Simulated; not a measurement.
# TmBeH3, r2SCANh: a self-consistent calculation at fixed positions

Program: an electronic-structure code (development build), plane waves with its own PAW datasets. The cell is a known structure type with other elements put in, then strained and with its atoms displaced. It was generated, and needn't be a real material.

## Input

Lengths are in Å, energies in eV and positions fractional. Keys for the starting density, mixing and convergence are left out.

```yaml
crystal:
  lattice:
    - [3.287497, 0.014649, -0.016566]
    - [0.014649, 3.157389, -0.021795]
    - [-0.016566, -0.021795, 3.215436]
  atoms:
    - { symbol: Tm, position: [0.512223, 0.480033, 0.485504], spin: 2.0 }
    - { symbol: Be, position: [0.01428, 0.973419, 0.978418] }
    - { symbol: H, position: [0.026712, 0.008354, 0.493468] }
    - { symbol: H, position: [0.436642, 0.008257, 0.99798] }
    - { symbol: H, position: [0.01723, 0.495385, 0.972321] }
kpoints:
  mp_grid: { grid: [3, 3, 3], shift: [0, 0, 0] }
magnetization:
  spin_polarized: true
scf:
  occupations: { method: fermi_dirac }
hamiltonian:
  pseudopotentials: { kind: paw }
  xc: r2scanh
basis:
  ecutwfc: 500
```

## Result

The hybrid ran on the mesh above. Its free energy and density were then corrected to a 6×6×6 mesh, by adding the change that an r2SCAN run showed between the two meshes.

- Free energy: -13061.6147 eV per cell, -2612.3229 eV per atom (its zero depends on the PAW datasets)
- Valence electrons: 28
- k-points at the start of the run: 14
- Spin: collinear
- Total spin moment of the cell: about 1.0 μB

Electrons near each atom are the smooth valence density's integral over a sphere (radii in Å: Tm 1.40, Be 1.31, H 0.66). The spheres may overlap, only waves up to 11 Å⁻¹ are summed, and the values aren't ionic charges. The spin moments are the program's own, from other spheres that don't overlap.

| Atom | Electrons | Spin moment, μB |
|---|---|---|
| Tm 1 | 21.29 | 1.41 |
| Be 2 | 2.83 | 0.00 |
| H 3 | 0.74 | 0.00 |
| H 4 | 0.77 | 0.00 |
| H 5 | 0.75 | 0.00 |

Long-wave Fourier components of the smooth valence density, as its integral over the cell times exp(-iG·r), in electrons:

| h k l | d, Å | Re | Im |
|---|---|---|---|
| 1 0 0 | 3.287 | -15.1 | 0.72 |
| 0 0 1 | 3.215 | -14.9 | -1.28 |
| 0 1 0 | 3.157 | -14.7 | -2.02 |
| 1 0 -1 | 2.310 | 12.7 | -2.55 |
| 1 1 0 | 2.287 | 12.8 | 0.38 |
| 1 0 1 | 2.287 | 12.8 | 0.07 |
| 0 1 -1 | 2.268 | 12.7 | 0.55 |
| 1 -1 0 | 2.267 | 12.4 | -2.93 |
| 0 1 1 | 2.237 | 12.2 | 2.72 |
| 1 1 -1 | 1.879 | -12.1 | 0.52 |
| 1 -1 1 | 1.855 | -11.9 | 0.97 |
| 1 -1 -1 | 1.850 | -11.5 | 3.06 |
| 1 1 1 | 1.849 | -11.8 | -1.61 |
| 2 0 0 | 1.644 | 9.92 | -1.32 |

This state isn't known to be the ground state. A hybrid can settle in a wrong state on a partly filled d or f shell, so these values are doubtful.
